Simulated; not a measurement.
# O6La2Co2, PBE: a self-consistent calculation at fixed positions

Program: an electronic-structure code (development build), plane waves with its own PAW datasets. The cell matches entry 1533633 of the Crystallography Open Database, at 1.046 times its volume per atom.

## Input

Lengths are in Å, energies in eV and positions fractional. Keys for the starting density, mixing and convergence are left out.

```yaml
crystal:
  lattice:
    - [2.649348, 2.75651, 3.872442]
    - [2.649348, -2.75651, 3.872442]
    - [5.441464, 0.0, 0.0]
  atoms:
    - { symbol: O, position: [0.6932, 0.3068, 0.25] }
    - { symbol: O, position: [0.3068, 0.6932, 0.75] }
    - { symbol: La, position: [0.25019, 0.74981, 0.25] }
    - { symbol: La, position: [0.74981, 0.25019, 0.75] }
    - { symbol: O, position: [0.2625, 0.1961, 0.7948] }
    - { symbol: O, position: [0.8039, 0.7375, 0.7052] }
    - { symbol: O, position: [0.7375, 0.8039, 0.2052] }
    - { symbol: O, position: [0.1961, 0.2625, 0.2948] }
    - { symbol: Co, position: [0.5, 0.0, 0.5] }
    - { symbol: Co, position: [0.0, 0.5, 0.0] }
kpoints:
  mp_grid: { grid: [4, 4, 4], shift: [0.5, 0.5, 0.5] }
magnetization:
  spin_polarized: false
scf:
  occupations: { method: fermi_dirac, width: 0.0104 }
  lower_state_search: "off"
hamiltonian:
  pseudopotentials: { kind: paw }
  xc: pbe
basis:
  ecutwfc: 420
```

## Result

- Free energy: -26164.2458 eV per cell, -2616.4246 eV per atom (its zero depends on the PAW datasets)
- Energy extrapolated to zero smearing: -26164.2452 eV per cell
- Valence electrons: 92
- k-points at the start of the run: 20
- Spin: not polarised

Electrons near each atom are the smooth valence density's integral over a sphere (radii in Å: O 0.95, La 1.40, Co 1.39). The spheres may overlap, only waves up to 11 Å⁻¹ are summed, and the values aren't ionic charges.

| Atom | Electrons |
|---|---|
| O 1 | 5.67 |
| O 2 | 5.67 |
| La 3 | 8.15 |
| La 4 | 8.15 |
| O 5 | 5.67 |
| O 6 | 5.67 |
| O 7 | 5.67 |
| O 8 | 5.67 |
| Co 9 | 17.49 |
| Co 10 | 17.49 |

Long-wave Fourier components of the smooth valence density, as the integral over the cell of the density times exp(-iG·r), in electrons:

| h k l | d, Å | Re | Im |
|---|---|---|---|
| 0 1 0 | 4.491 | -1.05 | 0.00 |
| 1 0 0 | 4.491 | -1.05 | 0.00 |
| 1 1 0 | 3.872 | -25.7 | 0.00 |
| 0 1 1 | 3.872 | -25.1 | 0.00 |
| 1 0 1 | 3.872 | 25.1 | 0.00 |
| 1 -1 0 | 2.756 | -21.6 | 0.00 |
| 0 1 -1 | 2.756 | -21.3 | 0.00 |
| 1 0 -1 | 2.756 | 21.3 | 0.00 |
| 1 2 1 | 2.720 | 22.9 | 0.00 |
| 2 1 1 | 2.720 | -22.9 | 0.00 |
| 1 1 2 | 2.720 | -22.7 | 0.00 |
| 1 -1 1 | 2.349 | 0.95 | 0.00 |
| 1 -1 -1 | 2.349 | -0.95 | 0.00 |
| 0 2 1 | 2.338 | 10.8 | 0.00 |

This state isn't known to be the ground state. Spin polarisation was switched off, and a magnetic state may lie much lower.
